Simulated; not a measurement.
# Ni5Cl10, a composed functional: a self-consistent calculation at fixed positions

Program: an electronic-structure code (development build), plane waves with its own PAW datasets. The cell is a slab in vacuum. It was generated, and needn't be a real material.

## Input

Lengths are in Å, energies in eV and positions fractional. Keys for the starting density, mixing and convergence are left out.

```yaml
crystal:
  lattice:
    - [3.618479, 0.0, 0.0]
    - [-0.021815, -6.239131, 0.0]
    - [0.0, 0.0, 30.28990776]
  atoms:
    - { symbol: Ni, position: [0.050566, 0.971343, 0.28062152] }
    - { symbol: Ni, position: [0.596066, 0.784845, 0.36004385] }
    - { symbol: Ni, position: [0.08418, 0.602293, 0.46673192] }
    - { symbol: Ni, position: [0.53147, 0.476318, 0.57244323] }
    - { symbol: Ni, position: [0.029057, 0.2353, 0.66590044] }
    - { symbol: Cl, position: [0.109014, 0.617762, 0.31880576] }
    - { symbol: Cl, position: [0.534476, 0.424345, 0.42685473] }
    - { symbol: Cl, position: [0.039746, 0.276685, 0.51943421] }
    - { symbol: Cl, position: [0.632318, 0.102652, 0.61815041] }
    - { symbol: Cl, position: [0.034115, 0.926222, 0.71571044] }
    - { symbol: Cl, position: [0.610315, 0.13515, 0.32043617] }
    - { symbol: Cl, position: [0.209217, 0.941661, 0.42130391] }
    - { symbol: Cl, position: [0.571825, 0.788066, 0.52588957] }
    - { symbol: Cl, position: [0.080735, 0.588855, 0.61980613] }
    - { symbol: Cl, position: [0.611576, 0.445658, 0.71937848] }
kpoints:
  mp_grid: { grid: [5, 3, 1], shift: [0.5, 0.0, 0.0] }
magnetization:
  spin_polarized: false
scf:
  occupations: { method: fermi_dirac, width: 0.1395 }
  lower_state_search: "off"
hamiltonian:
  pseudopotentials: { kind: paw }
  xc: { exchange: r2scan, correlation: pbesol }
efield:
  axis: 3
  dipole_correction: true
basis:
  ecutwfc: 500
```

## Result

- Free energy: -40117.2825 eV per cell, -2674.4855 eV per atom (its zero depends on the PAW datasets)
- Energy extrapolated to zero smearing: -40116.4666 eV per cell
- Valence electrons: 160
- k-points at the start of the run: 8
- Spin: not polarised

Electrons near each atom are the smooth valence density's integral over a sphere (radii in Å: Ni 1.38, Cl 1.28). The spheres may overlap, only waves up to 11 Å⁻¹ are summed, and the values aren't ionic charges.

| Atom | Electrons |
|---|---|
| Ni 1 | 17.13 |
| Ni 2 | 17.02 |
| Ni 3 | 16.95 |
| Ni 4 | 17.05 |
| Ni 5 | 17.05 |
| Cl 6 | 6.22 |
| Cl 7 | 6.18 |
| Cl 8 | 6.11 |
| Cl 9 | 6.19 |
| Cl 10 | 6.02 |
| Cl 11 | 6.23 |
| Cl 12 | 6.14 |
| Cl 13 | 6.14 |
| Cl 14 | 6.18 |
| Cl 15 | 6.02 |

Long-wave Fourier components of the smooth valence density, as its integral over the cell times exp(-iG·r), in electrons:

| h k l | d, Å | Re | Im |
|---|---|---|---|
| 0 0 1 | 30.290 | -103 | -5.67 |
| 0 0 2 | 15.145 | -0.64 | 0.74 |
| 0 0 3 | 10.097 | 39.2 | 8.43 |
| 0 0 4 | 7.572 | -4.74 | -7.51 |
| 0 1 0 | 6.239 | -8.43 | 9.26 |
| 0 1 1 | 6.111 | 52.4 | -31.0 |
| 0 1 -1 | 6.111 | -10.4 | 13.0 |
| 0 0 5 | 6.058 | -24.3 | -3.88 |
| 0 1 2 | 5.769 | -72.8 | 24.4 |
| 0 1 -2 | 5.769 | -1.57 | -7.19 |
| 0 1 3 | 5.308 | 39.6 | -3.73 |
| 0 1 -3 | 5.308 | 13.5 | -10.9 |
| 0 0 6 | 5.048 | 8.35 | 11.0 |
| 0 1 4 | 4.815 | 13.7 | -2.26 |

This state isn't known to be the ground state.
